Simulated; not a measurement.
# CuCrS2, a composed functional: a self-consistent calculation at fixed positions

Program: an electronic-structure code (development build), plane waves with its own PAW datasets. The cell is strained, with displaced atoms. It was generated, and needn't be a real material.

## Input

Lengths are in Å, energies in eV and positions fractional. Keys for the starting density, mixing and convergence are left out.

```yaml
crystal:
  lattice:
    - [3.494824, -0.041509, -0.026454]
    - [-1.78336, 3.082383, 0.002097]
    - [-0.023394, -2.064091, 6.298598]
  atoms:
    - { symbol: Cu, position: [0.143415, 0.29474, 0.444123], spin: 1.0 }
    - { symbol: Cr, position: [0.935153, 0.905757, 0.984787], spin: -3.0 }
    - { symbol: S, position: [0.303671, 0.491762, 0.731861], spin: 0.0 }
    - { symbol: S, position: [0.806616, 0.590812, 0.278643], spin: 0.0 }
kpoints:
  mp_grid: { grid: [4, 4, 2], shift: [0, 0, 0] }
magnetization:
  spin_polarized: true
scf:
  occupations: { method: fermi_dirac, width: 0.1249 }
hamiltonian:
  pseudopotentials: { kind: paw }
  xc:
    exchange: pbe
    correlation: pbe
    exx: { coeff: 0.123, omega: 0.265 }
basis:
  ecutwfc: 420
```

## Result

The hybrid ran on the mesh above. Its free energy and density were then corrected to a 6×6×3 mesh, by adding the change that a PBE run showed between the two meshes.

- Free energy: -11806.4678 eV per cell, -2951.6170 eV per atom (its zero depends on the PAW datasets)
- Valence electrons: 45
- k-points at the start of the run: 20
- Spin: collinear
- Total spin moment of the cell: about -3.0 μB

Electrons near each atom are the smooth valence density's integral over a sphere (radii in Å: Cu 1.40, Cr 1.40, S 1.32). The spheres may overlap, only waves up to 11 Å⁻¹ are summed, and the values aren't ionic charges. The spin moments are the program's own, from other spheres that don't overlap.

| Atom | Electrons | Spin moment, μB |
|---|---|---|
| Cu 1 | 19.56 | 0.14 |
| Cr 2 | 13.02 | -3.03 |
| S 3 | 5.95 | 0.13 |
| S 4 | 5.56 | 0.10 |

Long-wave Fourier components of the smooth valence density, as the integral over the cell of the density times exp(-iG·r), in electrons:

| h k l | d, Å | Re | Im |
|---|---|---|---|
| 0 0 1 | 6.290 | -5.65 | -4.81 |
| 0 0 2 | 3.145 | 15.3 | 11.8 |
| 1 -1 0 | 3.031 | 19.3 | 10.0 |
| 0 1 -1 | 3.025 | 16.0 | 16.5 |
| 1 0 0 | 2.959 | 17.5 | -7.65 |
| 1 -1 1 | 2.908 | 0.42 | -14.1 |
| 0 1 0 | 2.905 | -0.98 | -7.38 |
| 1 0 -1 | 2.876 | -0.42 | 17.9 |
| 1 -1 -1 | 2.582 | 0.43 | -10.2 |
| 0 1 -2 | 2.577 | 0.26 | -4.98 |
| 1 0 1 | 2.515 | -0.84 | 9.65 |
| 1 0 -2 | 2.370 | 8.09 | -11.3 |
| 0 1 1 | 2.369 | 6.39 | 17.4 |
| 1 -1 2 | 2.369 | 6.77 | 12.9 |

This state isn't known to be the ground state. The atoms' spin moments are those before the correction to the finer mesh. A hybrid can settle in a wrong state on a partly filled d or f shell, so these values are doubtful.
